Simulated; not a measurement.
# Hg2Se4Ti, PBEsol +U: a self-consistent calculation at fixed positions

Program: an electronic-structure code (development build), plane waves with its own PAW datasets. The cell is a known structure type with other elements put in, at an estimated volume. It was generated, and needn't be a real material.

## Input

Lengths are in Å, energies in eV and positions fractional. Keys for the starting density, mixing and convergence are left out.

```yaml
crystal:
  lattice:
    - [0.0, 5.6315904, 0.0]
    - [5.6315904, 0.0, 0.0]
    - [2.8157952, 2.8157952, -5.63305283]
  atoms:
    - { symbol: Hg, position: [0.5, 0.5, 0.0] }
    - { symbol: Hg, position: [0.25, 0.75, 0.5] }
    - { symbol: Se, position: [0.876, 0.3123, 0.7792] }
    - { symbol: Se, position: [0.6877, 0.6552, 0.2208] }
    - { symbol: Se, position: [0.3448, 0.9085, 0.7792] }
    - { symbol: Se, position: [0.0915, 0.124, 0.2208] }
    - { symbol: Ti, position: [0.75, 0.25, 0.5] }
kpoints:
  mp_grid: { grid: [4, 4, 3], shift: [0.5, 0.5, 0.5] }
magnetization:
  spin_polarized: false
scf:
  occupations: { method: methfessel_paxton, width: 0.033 }
  lower_state_search: "off"
hamiltonian:
  pseudopotentials: { kind: paw }
  xc: pbesol
  hubbard: { projectors: atomic, sites: [{ species: Ti, l: d, u_eff: 5.2 }] }
basis:
  ecutwfc: 420
```

## Result

- Free energy: -51504.1221 eV per cell, -7357.7317 eV per atom (its zero depends on the PAW datasets)
- Energy extrapolated to zero smearing: -51504.1221 eV per cell
- Valence electrons: 116
- k-points at the start of the run: 24
- Spin: not polarised

Electrons near each atom are the smooth valence density's integral over a sphere (radii in Å: Hg 1.40, Se 1.40, Ti 1.40). The spheres may overlap, only waves up to 11 Å⁻¹ are summed, and the values aren't ionic charges.

| Atom | Electrons |
|---|---|
| Hg 1 | 18.73 |
| Hg 2 | 18.62 |
| Se 3 | 15.04 |
| Se 4 | 15.04 |
| Se 5 | 15.04 |
| Se 6 | 15.04 |
| Ti 7 | 10.85 |

Eigenvalues of the Hubbard occupation matrices (for one spin):

- Ti 7 3d: 0.15 0.16 0.41 0.50 0.50

Long-wave Fourier components of the smooth valence density, as its integral over the cell times exp(-iG·r), in electrons:

| h k l | d, Å | Re | Im |
|---|---|---|---|
| 0 0 1 | 5.633 | 0.32 | 0.00 |
| 0 1 0 | 5.037 | -8.24 | 3.50 |
| 0 1 1 | 5.037 | -8.24 | -3.50 |
| 1 0 0 | 5.037 | -8.24 | -3.50 |
| 1 0 1 | 5.037 | -8.24 | 3.50 |
| 1 1 1 | 3.982 | -7.11 | 0.00 |
| 1 -1 0 | 3.982 | -7.11 | 0.00 |
| 1 1 0 | 3.252 | 34.4 | -42.7 |
| 1 1 2 | 3.252 | 34.4 | 42.7 |
| 1 -1 1 | 3.252 | 34.4 | -42.7 |
| 1 -1 -1 | 3.252 | 34.4 | 42.7 |
| 0 1 2 | 3.124 | -17.1 | 9.42 |
| 0 1 -1 | 3.124 | -17.1 | -9.42 |
| 1 0 2 | 3.124 | -17.1 | -9.42 |

This state isn't known to be the ground state.
